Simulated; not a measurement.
# Sr2MoMgO5, r2SCAN: a self-consistent calculation at fixed positions

Program: an electronic-structure code (development build), plane waves with its own PAW datasets. The cell is a crystal's, with a point defect. It was generated, and needn't be a real material.

## Input

Lengths are in Å, energies in eV and positions fractional. Keys for the starting density, mixing and convergence are left out.

```yaml
crystal:
  lattice:
    - [0.040138, 5.654075, 0.089211]
    - [5.535584, 0.04158, 0.015405]
    - [2.777576, 2.782829, -3.812358]
  atoms:
    - { symbol: Sr, position: [0.249627, 0.750813, 0.506002] }
    - { symbol: Sr, position: [0.736531, 0.248162, 0.495292] }
    - { symbol: Mo, position: [0.996265, 0.988591, 0.996723], spin: 2.6 }
    - { symbol: Mg, position: [0.507529, 0.490352, 0.993745] }
    - { symbol: O, position: [0.235231, 0.240599, 0.508102] }
    - { symbol: O, position: [0.219093, 0.273533, 0.00646] }
    - { symbol: O, position: [0.783475, 0.750846, 0.979517] }
    - { symbol: O, position: [0.260229, 0.754481, 0.024701] }
    - { symbol: O, position: [0.73748, 0.220989, 0.982483] }
kpoints:
  mp_grid: { grid: [4, 4, 5], shift: [0.0, 0.0, 0.0] }
magnetization:
  spin_polarized: true
  magnetic_field: -80.8
scf:
  occupations: { method: cold, width: 0.0102 }
hamiltonian:
  pseudopotentials: { kind: paw }
  xc: r2scan
basis:
  ecutwfc: 500
```

## Result

- Free energy: -16856.9170 eV per cell, -1872.9908 eV per atom (its zero depends on the PAW datasets)
- Energy extrapolated to zero smearing: -16856.9169 eV per cell
- Valence electrons: 74
- k-points at the start of the run: 42
- Spin: collinear
- Total spin moment of the cell: about -2.0 μB

Electrons near each atom are the smooth valence density's integral over a sphere (radii in Å: Sr 1.40, Mo 1.40, Mg 1.40, O 0.95). The spheres may overlap, only waves up to 11 Å⁻¹ are summed, and the values aren't ionic charges. The spin moments are the program's own, from other spheres that don't overlap.

| Atom | Electrons | Spin moment, μB |
|---|---|---|
| Sr 1 | 8.06 | -0.02 |
| Sr 2 | 8.05 | -0.03 |
| Mo 3 | 13.43 | -0.53 |
| Mg 4 | 9.89 | -0.01 |
| O 5 | 5.78 | -0.12 |
| O 6 | 5.73 | -0.05 |
| O 7 | 5.80 | -0.05 |
| O 8 | 5.74 | -0.03 |
| O 9 | 5.78 | -0.04 |

Long-wave Fourier components of the smooth valence density, as its integral over the cell times exp(-iG·r), in electrons:

| h k l | d, Å | Re | Im |
|---|---|---|---|
| 1 0 0 | 4.634 | 3.45 | -4.91 |
| 0 1 0 | 4.511 | 2.75 | -5.08 |
| 1 0 1 | 4.492 | 1.82 | 5.96 |
| 0 1 1 | 4.489 | 2.22 | 5.65 |
| 1 1 1 | 3.983 | 9.84 | 2.58 |
| 1 -1 0 | 3.926 | 9.97 | -0.20 |
| 0 0 1 | 3.863 | 20.5 | 0.95 |
| 2 0 1 | 2.826 | 10.3 | 1.23 |
| 1 1 0 | 2.811 | 18.0 | 2.02 |
| 1 -1 -1 | 2.780 | 17.4 | -0.83 |
| 0 2 1 | 2.768 | 9.80 | 2.41 |
| 1 1 2 | 2.737 | 16.6 | 1.90 |
| 1 -1 1 | 2.728 | 17.4 | 1.40 |
| 2 1 1 | 2.428 | -3.70 | -2.92 |

This state isn't known to be the ground state.
